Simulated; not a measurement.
# NC5H5, a composed functional: a self-consistent calculation at fixed positions

Program: an electronic-structure code (development build), plane waves with its own PAW datasets. The system is an isolated atom, molecule or cluster in a periodic box.

## Input

Lengths are in Å, energies in eV and positions fractional. Keys for the starting density, mixing and convergence are left out.

```yaml
crystal:
  lattice:
    - [9.30978, 0.0, 0.0]
    - [0.0, 12.558798, 0.0]
    - [0.0, 0.0, 11.853974]
  atoms:
    - { symbol: "N", position: [0.464643677, 0.445966298, 0.399540972] }
    - { symbol: C, position: [0.449046871, 0.555202369, 0.400193369] }
    - { symbol: C, position: [0.491545148, 0.609300571, 0.510981625] }
    - { symbol: C, position: [0.539843751, 0.551519393, 0.597602467] }
    - { symbol: C, position: [0.543776373, 0.433458333, 0.585796305] }
    - { symbol: C, position: [0.5106667, 0.387735697, 0.493939951] }
    - { symbol: H, position: [0.415482583, 0.596498401, 0.326308427] }
    - { symbol: H, position: [0.497680436, 0.692004623, 0.514967667] }
    - { symbol: H, position: [0.564923419, 0.584934986, 0.673691573] }
    - { symbol: H, position: [0.584517417, 0.386850918, 0.65169619] }
    - { symbol: H, position: [0.51690936, 0.307995377, 0.477199725] }
kpoints:
  mp_grid: { grid: [1, 1, 1], shift: [0, 0, 0] }
magnetization:
  spin_polarized: false
scf:
  occupations: { method: fixed }
hamiltonian:
  pseudopotentials: { kind: paw }
  xc: { exchange: pbesol, correlation: pbesol, exx: { coeff: 0.226 } }
basis:
  ecutwfc: 420
```

## Result

- Free energy: -1696.2727 eV per cell, -154.2066 eV per atom (its zero depends on the PAW datasets)
- Valence electrons: 30
- k-points at the start of the run: 1
- Spin: not polarised

Electrons near each atom are the smooth valence density's integral over a sphere (radii in Å: N 1.02, C 1.06, H 0.66). The spheres may overlap, only waves up to 11 Å⁻¹ are summed, and the values aren't ionic charges.

| Atom | Electrons |
|---|---|
| N 1 | 5.29 |
| C 2 | 4.51 |
| C 3 | 4.64 |
| C 4 | 4.71 |
| C 5 | 4.84 |
| C 6 | 5.01 |
| H 7 | 0.90 |
| H 8 | 0.93 |
| H 9 | 0.96 |
| H 10 | 0.93 |
| H 11 | 0.96 |

Long-wave Fourier components of the smooth valence density, as its integral over the cell times exp(-iG·r), in electrons:

| h k l | d, Å | Re | Im |
|---|---|---|---|
| 0 1 0 | 12.559 | -24.6 | -0.41 |
| 0 0 1 | 11.854 | -24.6 | -0.20 |
| 1 0 0 | 9.310 | -27.4 | 0.17 |
| 0 1 1 | 8.620 | 19.8 | 0.86 |
| 0 1 -1 | 8.620 | 20.0 | 0.21 |
| 1 1 0 | 7.479 | 23.3 | 0.39 |
| 1 -1 0 | 7.479 | 21.5 | -0.45 |
| 1 0 1 | 7.322 | 19.3 | 0.06 |
| 1 0 -1 | 7.322 | 25.9 | -0.38 |
| 1 1 1 | 6.325 | -15.8 | -0.88 |
| 1 1 -1 | 6.325 | -22.1 | -0.07 |
| 1 -1 1 | 6.325 | -14.9 | 0.33 |
| 1 -1 -1 | 6.325 | -20.2 | 0.80 |
| 0 2 0 | 6.279 | 12.4 | 0.58 |

This state isn't known to be the ground state.
